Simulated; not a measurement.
# Zr4C2B2, PBE: a self-consistent calculation at fixed positions

Program: an electronic-structure code (development build), plane waves with its own PAW datasets. The cell is a known structure type with other elements put in, at an estimated volume. It was generated, and needn't be a real material.

## Input

Lengths are in Å, energies in eV and positions fractional. Keys for the starting density, mixing and convergence are left out.

```yaml
crystal:
  lattice:
    - [1.538404, 2.664593, 0.0]
    - [-1.538404, 2.664593, 0.0]
    - [0.0, 0.0, 10.971777]
  atoms:
    - { symbol: Zr, position: [0.33333, 0.33334, 0.099] }
    - { symbol: Zr, position: [0.66666, 0.66667, 0.599] }
    - { symbol: Zr, position: [0.33333, 0.33334, 0.401] }
    - { symbol: Zr, position: [0.66667, 0.66667, 0.901] }
    - { symbol: C, position: [0.0, 0.0, 0.0] }
    - { symbol: C, position: [0.0, 0.0, 0.5] }
    - { symbol: B, position: [0.66667, 0.66666, 0.25] }
    - { symbol: B, position: [0.33334, 0.33333, 0.75] }
kpoints:
  mp_grid: { grid: [7, 7, 2], shift: [0.0, 0.0, 0.0] }
magnetization:
  spin_polarized: false
scf:
  occupations: { method: fermi_dirac }
  lower_state_search: "off"
hamiltonian:
  pseudopotentials: { kind: paw }
  xc: pbe
basis:
  ecutwfc: 420
```

## Result

- Free energy: -17545.5337 eV per cell, -2193.1917 eV per atom (its zero depends on the PAW datasets)
- Energy extrapolated to zero smearing: -17545.4669 eV per cell
- Valence electrons: 62
- k-points at the start of the run: 16
- Spin: not polarised

Electrons near each atom are the smooth valence density's integral over a sphere (radii in Å: Zr 1.40, C 1.06, B 1.15). The spheres may overlap, only waves up to 11 Å⁻¹ are summed, and the values aren't ionic charges.

| Atom | Electrons |
|---|---|
| Zr 1 | 11.04 |
| Zr 2 | 11.04 |
| Zr 3 | 11.04 |
| Zr 4 | 11.04 |
| C 5 | 4.51 |
| C 6 | 4.51 |
| B 7 | 2.79 |
| B 8 | 2.79 |

Long-wave Fourier components of the smooth valence density, as its integral over the cell times exp(-iG·r), in electrons:

| h k l | d, Å | Re | Im |
|---|---|---|---|
| 0 0 2 | 5.486 | 14.4 | 0.00 |
| 0 0 4 | 2.743 | -10.2 | 0.00 |
| 0 1 0 | 2.665 | -7.18 | 0.00 |
| 1 0 0 | 2.665 | -7.18 | 0.00 |
| 1 1 0 | 2.665 | -7.18 | 0.00 |
| 0 1 1 | 2.589 | -8.12 | 0.00 |
| 0 1 -1 | 2.589 | 8.12 | 0.00 |
| 1 0 1 | 2.589 | -8.12 | 0.00 |
| 1 0 -1 | 2.589 | 8.12 | 0.00 |
| 1 1 1 | 2.589 | 8.12 | 0.00 |
| 1 1 -1 | 2.589 | -8.12 | 0.00 |
| 0 1 2 | 2.397 | 1.79 | 0.00 |
| 0 1 -2 | 2.397 | 1.79 | 0.00 |
| 1 0 2 | 2.397 | 1.79 | 0.00 |

This state isn't known to be the ground state.
